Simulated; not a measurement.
# K2OsO2Cl4, PBE with spin-orbit coupling: a self-consistent calculation at fixed positions

Program: an electronic-structure code (development build), plane waves with its own PAW datasets. The cell is strained, with displaced atoms. It was generated, and needn't be a real material.

## Input

Lengths are in Å, energies in eV and positions fractional. Keys for the starting density, mixing and convergence are left out.

```yaml
crystal:
  lattice:
    - [-3.412156, 3.562228, 4.430993]
    - [3.522154, -3.435311, 4.417478]
    - [3.459141, 3.482296, -4.329613]
  atoms:
    - { symbol: K, position: [0.747231, 0.257987, 0.4908] }
    - { symbol: K, position: [0.252649, 0.746236, 0.510197] }
    - { symbol: Os, position: [0.008299, 0.999916, 0.000187] }
    - { symbol: O, position: [0.194974, 0.196727, 0.995206] }
    - { symbol: O, position: [0.801906, 0.805848, 0.993048] }
    - { symbol: Cl, position: [0.238193, 0.235622, 0.482647] }
    - { symbol: Cl, position: [0.240594, 0.754499, 0.999492] }
    - { symbol: Cl, position: [0.766757, 0.767025, 0.526286] }
    - { symbol: Cl, position: [0.774837, 0.241177, 0.000753] }
kpoints:
  mp_grid: { grid: [3, 3, 4], shift: [0.5, 0.5, 0.5] }
magnetization:
  noncollinear: true
  spin_orbit: true
scf:
  occupations: { method: fermi_dirac, width: 0.0805 }
hamiltonian:
  pseudopotentials: { kind: paw_fr }
  xc: pbe
total_charge: -2
basis:
  ecutwfc: 420
```

## Result

- Free energy: -19936.5848 eV per cell, -2215.1761 eV per atom (its zero depends on the PAW datasets)
- Energy extrapolated to zero smearing: -19936.4960 eV per cell
- Valence electrons: 76
- k-points at the start of the run: 18
- Spin: spinor wavefunctions, with every site's spin moment under 0.01 μB

Electrons near each atom are the smooth valence density's integral over a sphere (radii in Å: K 1.40, Os 1.40, O 0.95, Cl 1.28). The spheres may overlap, only waves up to 11 Å⁻¹ are summed, and the values aren't ionic charges.

| Atom | Electrons |
|---|---|
| K 1 | 7.83 |
| K 2 | 7.83 |
| Os 3 | 16.29 |
| O 4 | 5.82 |
| O 5 | 5.79 |
| Cl 6 | 6.34 |
| Cl 7 | 6.37 |
| Cl 8 | 6.36 |
| Cl 9 | 6.38 |

Long-wave Fourier components of the smooth valence density, as its integral over the cell times exp(-iG·r), in electrons:

| h k l | d, Å | Re | Im |
|---|---|---|---|
| 1 0 0 | 5.587 | 18.9 | -0.72 |
| 0 1 0 | 5.546 | 18.0 | -0.01 |
| 0 1 -1 | 5.434 | 19.3 | -0.13 |
| 1 0 -1 | 5.414 | 17.9 | -0.80 |
| 0 0 1 | 4.989 | 10.2 | 0.74 |
| 1 -1 0 | 4.926 | 10.2 | -0.06 |
| 1 1 -1 | 4.422 | 11.2 | -0.49 |
| 1 -1 1 | 3.521 | 14.5 | 0.94 |
| 1 -1 -1 | 3.490 | 14.6 | -0.19 |
| 1 1 0 | 3.373 | 13.5 | -0.77 |
| 2 0 -1 | 3.295 | 13.3 | -0.13 |
| 0 2 -1 | 3.286 | 13.1 | 0.05 |
| 1 1 -2 | 3.249 | 12.9 | -0.52 |
| 1 0 1 | 3.011 | 11.9 | -0.32 |

A later search on this cell and these settings reached a state 12 meV per atom lower, so the state above isn't the ground state.
